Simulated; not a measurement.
# Pb6Zn10, r2SCAN: a self-consistent calculation at fixed positions

Program: an electronic-structure code (development build), plane waves with its own PAW datasets. The cell is a known structure type with other elements put in, at an estimated volume. It was generated, and needn't be a real material.

## Input

Lengths are in Å, energies in eV and positions fractional. Keys for the starting density, mixing and convergence are left out.

```yaml
crystal:
  lattice:
    - [8.616224, 0.0, 0.0]
    - [-4.308112, 7.461871, 0.0]
    - [0.0, 0.0, 6.402339]
  atoms:
    - { symbol: Pb, position: [0.605, 0.0, 0.25] }
    - { symbol: Pb, position: [0.605, 0.605, 0.75] }
    - { symbol: Pb, position: [0.0, 0.605, 0.25] }
    - { symbol: Pb, position: [0.395, 0.0, 0.75] }
    - { symbol: Pb, position: [0.395, 0.395, 0.25] }
    - { symbol: Pb, position: [0.0, 0.395, 0.75] }
    - { symbol: Zn, position: [0.3333, 0.6667, 0.0] }
    - { symbol: Zn, position: [0.6666, 0.3333, 0.5] }
    - { symbol: Zn, position: [0.6667, 0.3333, 0.0] }
    - { symbol: Zn, position: [0.3334, 0.6667, 0.5] }
    - { symbol: Zn, position: [0.232, 0.0, 0.25] }
    - { symbol: Zn, position: [0.232, 0.232, 0.75] }
    - { symbol: Zn, position: [0.0, 0.232, 0.25] }
    - { symbol: Zn, position: [0.768, 0.0, 0.75] }
    - { symbol: Zn, position: [0.768, 0.768, 0.25] }
    - { symbol: Zn, position: [0.0, 0.768, 0.75] }
kpoints:
  mp_grid: { grid: [3, 3, 3], shift: [0.0, 0.0, 0.0] }
magnetization:
  spin_polarized: false
scf:
  occupations: { method: cold, width: 0.0746 }
  lower_state_search: "off"
hamiltonian:
  pseudopotentials: { kind: paw }
  xc: r2scan
basis:
  ecutwfc: 500
```

## Result

- Free energy: -104775.6566 eV per cell, -6548.4785 eV per atom (its zero depends on the PAW datasets)
- Energy extrapolated to zero smearing: -104775.6539 eV per cell
- Valence electrons: 204
- k-points at the start of the run: 10
- Spin: not polarised

Electrons near each atom are the smooth valence density's integral over a sphere (radii in Å: Pb 1.40, Zn 1.40). The spheres may overlap, only waves up to 11 Å⁻¹ are summed, and the values aren't ionic charges.

| Atom | Electrons |
|---|---|
| Pb 1 | 12.00 |
| Pb 2 | 12.00 |
| Pb 3 | 12.00 |
| Pb 4 | 12.00 |
| Pb 5 | 12.00 |
| Pb 6 | 12.00 |
| Zn 7 | 10.99 |
| Zn 8 | 10.99 |
| Zn 9 | 10.99 |
| Zn 10 | 10.99 |
| Zn 11 | 10.92 |
| Zn 12 | 10.92 |
| Zn 13 | 10.92 |
| Zn 14 | 10.92 |
| Zn 15 | 10.92 |
| Zn 16 | 10.92 |

Long-wave Fourier components of the smooth valence density, as its integral over the cell times exp(-iG·r), in electrons:

| h k l | d, Å | Re | Im |
|---|---|---|---|
| 0 1 0 | 7.462 | -9.36 | 0.00 |
| 1 0 0 | 7.462 | -9.37 | 0.00 |
| 1 -1 0 | 7.462 | -9.37 | 0.00 |
| 1 1 0 | 4.308 | -1.89 | 0.00 |
| 1 -2 0 | 4.308 | -1.89 | 0.00 |
| 2 -1 0 | 4.308 | -1.88 | 0.00 |
| 0 2 0 | 3.731 | -9.34 | 0.00 |
| 2 0 0 | 3.731 | -9.33 | 0.00 |
| 2 -2 0 | 3.731 | -9.33 | 0.00 |
| 1 1 1 | 3.574 | 6.21 | 0.00 |
| 1 1 -1 | 3.574 | -6.21 | 0.00 |
| 1 -2 1 | 3.574 | 6.21 | 0.00 |
| 1 -2 -1 | 3.574 | -6.21 | 0.00 |
| 2 -1 1 | 3.574 | -6.21 | 0.00 |

This state isn't known to be the ground state.
